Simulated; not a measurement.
# NiO2H2, PBE: a self-consistent calculation at fixed positions

Program: an electronic-structure code (development build), plane waves with its own PAW datasets. The cell is strained, with displaced atoms. It was generated, and needn't be a real material.

## Input

Lengths are in Å, energies in eV and positions fractional. Keys for the starting density, mixing and convergence are left out.

```yaml
crystal:
  lattice:
    - [3.131927, -0.014125, 0.002355]
    - [-1.578196, 2.749304, 0.014565]
    - [0.003468, 0.026776, 4.596946]
  atoms:
    - { symbol: Ni, position: [0.004284, 0.020304, 0.003575], spin: 2, spin_axis: [0.00075, 0.00582, 0.99998] }
    - { symbol: O, position: [0.352891, 0.687877, 0.209755] }
    - { symbol: O, position: [0.664978, 0.337896, 0.790873] }
    - { symbol: H, position: [0.302297, 0.636712, 0.463591] }
    - { symbol: H, position: [0.656705, 0.324899, 0.543103] }
kpoints:
  mp_grid: { grid: [7, 7, 4], shift: [0.5, 0.5, 0.5] }
magnetization:
  noncollinear: true
  spin_orbit: false
scf:
  occupations: { method: fermi_dirac, width: 0.102 }
hamiltonian:
  pseudopotentials: { kind: paw }
  xc: pbe
basis:
  ecutwfc: 420
```

## Result

- Free energy: -7004.4692 eV per cell, -1400.8938 eV per atom (its zero depends on the PAW datasets)
- Energy extrapolated to zero smearing: -7004.4683 eV per cell
- Valence electrons: 32
- k-points at the start of the run: 98
- Spin: spinor wavefunctions
- Total spin moment of the cell: about (0.0, 0.0, 2.0) μB

Electrons near each atom are the smooth valence density's integral over a sphere (radii in Å: Ni 1.38, O 0.95, H 0.66). The spheres may overlap, only waves up to 11 Å⁻¹ are summed, and the values aren't ionic charges. The spin moments are the program's own, under a smooth weight round each atom that overlaps its neighbours', so an atom can show some of a neighbour's spin and they needn't add up to the total.

| Atom | Electrons | Spin moment (x, y, z), μB |
|---|---|---|
| Ni 1 | 17.78 | 0.00, 0.01, 1.58 |
| O 2 | 5.69 | 0.00, 0.00, 0.30 |
| O 3 | 5.71 | 0.00, 0.00, 0.29 |
| H 4 | 0.67 | 0.00, 0.00, 0.10 |
| H 5 | 0.72 | 0.00, 0.00, 0.10 |

Long-wave Fourier components of the smooth valence density, as its integral over the cell times exp(-iG·r), in electrons:

| h k l | d, Å | Re | Im |
|---|---|---|---|
| 0 0 1 | 4.597 | 16.9 | -0.32 |
| 0 1 0 | 2.742 | 8.52 | -1.40 |
| 1 -1 0 | 2.730 | 8.32 | 1.18 |
| 1 0 0 | 2.709 | 7.84 | -0.14 |
| 0 1 1 | 2.367 | 17.8 | -2.18 |
| 1 -1 -1 | 2.352 | 4.86 | 1.28 |
| 0 1 -1 | 2.343 | 4.88 | -0.65 |
| 1 -1 1 | 2.343 | 17.5 | 1.03 |
| 1 0 1 | 2.341 | 5.08 | -0.18 |
| 1 0 -1 | 2.327 | 17.0 | -0.24 |
| 0 0 2 | 2.298 | 5.92 | -0.53 |
| 0 1 2 | 1.772 | 12.9 | -2.00 |
| 1 -1 -2 | 1.762 | 9.33 | 1.37 |
| 1 0 2 | 1.759 | 9.83 | -0.70 |

This state isn't known to be the ground state.
